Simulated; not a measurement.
# Cr4P4, PBE with spin-orbit coupling: a self-consistent calculation at fixed positions

Program: an electronic-structure code (development build), plane waves with its own PAW datasets. The cell is strained, with displaced atoms. It was generated, and needn't be a real material.

## Input

Lengths are in Å, energies in eV and positions fractional. Keys for the starting density, mixing and convergence are left out.

```yaml
crystal:
  lattice:
    - [5.885288, 0.053589, -0.014304]
    - [0.048411, 5.359845, -0.005748]
    - [-0.007537, -0.003353, 3.110866]
  atoms:
    - { symbol: Cr, position: [0.146, 0.99806, 0.30233], spin: 3, spin_axis: [0.99996, 0.00911, -0.00243] }
    - { symbol: Cr, position: [0.830255, 0.994079, 0.758096], spin: 3, spin_axis: [0.99996, 0.00911, -0.00243] }
    - { symbol: Cr, position: [0.659526, 0.514648, 0.75316], spin: 3, spin_axis: [0.99996, 0.00911, -0.00243] }
    - { symbol: Cr, position: [0.337805, 0.515279, 0.220357], spin: 3, spin_axis: [0.99996, 0.00911, -0.00243] }
    - { symbol: P, position: [0.631975, 0.208908, 0.252449] }
    - { symbol: P, position: [0.328177, 0.826196, 0.780314] }
    - { symbol: P, position: [0.147263, 0.266202, 0.753986] }
    - { symbol: P, position: [0.873231, 0.683767, 0.302283] }
kpoints:
  mp_grid: { grid: [3, 4, 6], shift: [0.5, 0.0, 0.0] }
magnetization:
  noncollinear: true
  spin_orbit: true
scf:
  occupations: { method: fermi_dirac }
hamiltonian:
  pseudopotentials: { kind: paw_fr }
  xc: pbe
basis:
  ecutwfc: 420
```

## Result

- Free energy: -16533.8185 eV per cell, -2066.7273 eV per atom (its zero depends on the PAW datasets)
- Energy extrapolated to zero smearing: -16533.6986 eV per cell
- Valence electrons: 76
- k-points at the start of the run: 72
- Spin: spinor wavefunctions
- Total spin moment of the cell: about (0.8, 0.0, 0.0) μB

Electrons near each atom are the smooth valence density's integral over a sphere (radii in Å: Cr 1.40, P 1.39). The spheres may overlap, only waves up to 11 Å⁻¹ are summed, and the values aren't ionic charges. The spin moments are the program's own, under a smooth weight round each atom that overlaps its neighbours', so an atom can show some of a neighbour's spin and they needn't add up to the total.

| Atom | Electrons | Spin moment (x, y, z), μB |
|---|---|---|
| Cr 1 | 15.00 | 0.43, 0.00, 0.00 |
| Cr 2 | 14.30 | 0.17, 0.00, 0.00 |
| Cr 3 | 14.32 | 0.09, 0.00, 0.00 |
| Cr 4 | 14.17 | 0.06, 0.00, 0.00 |
| P 5 | 5.13 | 0.00, 0.00, 0.00 |
| P 6 | 5.47 | 0.03, 0.00, 0.00 |
| P 7 | 5.39 | 0.03, 0.00, 0.00 |
| P 8 | 5.26 | 0.01, 0.00, 0.00 |

Long-wave Fourier components of the smooth valence density, as the integral over the cell of the density times exp(-iG·r), in electrons:

| h k l | d, Å | Re | Im |
|---|---|---|---|
| 1 0 0 | 5.885 | 0.96 | 0.04 |
| 0 1 0 | 5.359 | 0.90 | 2.33 |
| 1 1 0 | 3.998 | 21.6 | -0.33 |
| 1 -1 0 | 3.927 | 21.6 | -0.17 |
| 0 0 1 | 3.111 | -0.94 | 0.71 |
| 2 0 0 | 2.942 | -17.1 | -1.52 |
| 1 0 -1 | 2.756 | 21.9 | 1.58 |
| 1 0 1 | 2.745 | -27.8 | -0.02 |
| 0 1 -1 | 2.693 | -3.82 | -0.94 |
| 0 1 1 | 2.688 | -4.14 | 0.85 |
| 0 2 0 | 2.680 | 30.2 | -2.66 |
| 2 1 0 | 2.599 | -4.25 | -2.31 |
| 2 -1 0 | 2.560 | 4.64 | -0.06 |
| 1 1 -1 | 2.461 | -2.82 | 5.39 |

This state isn't known to be the ground state.
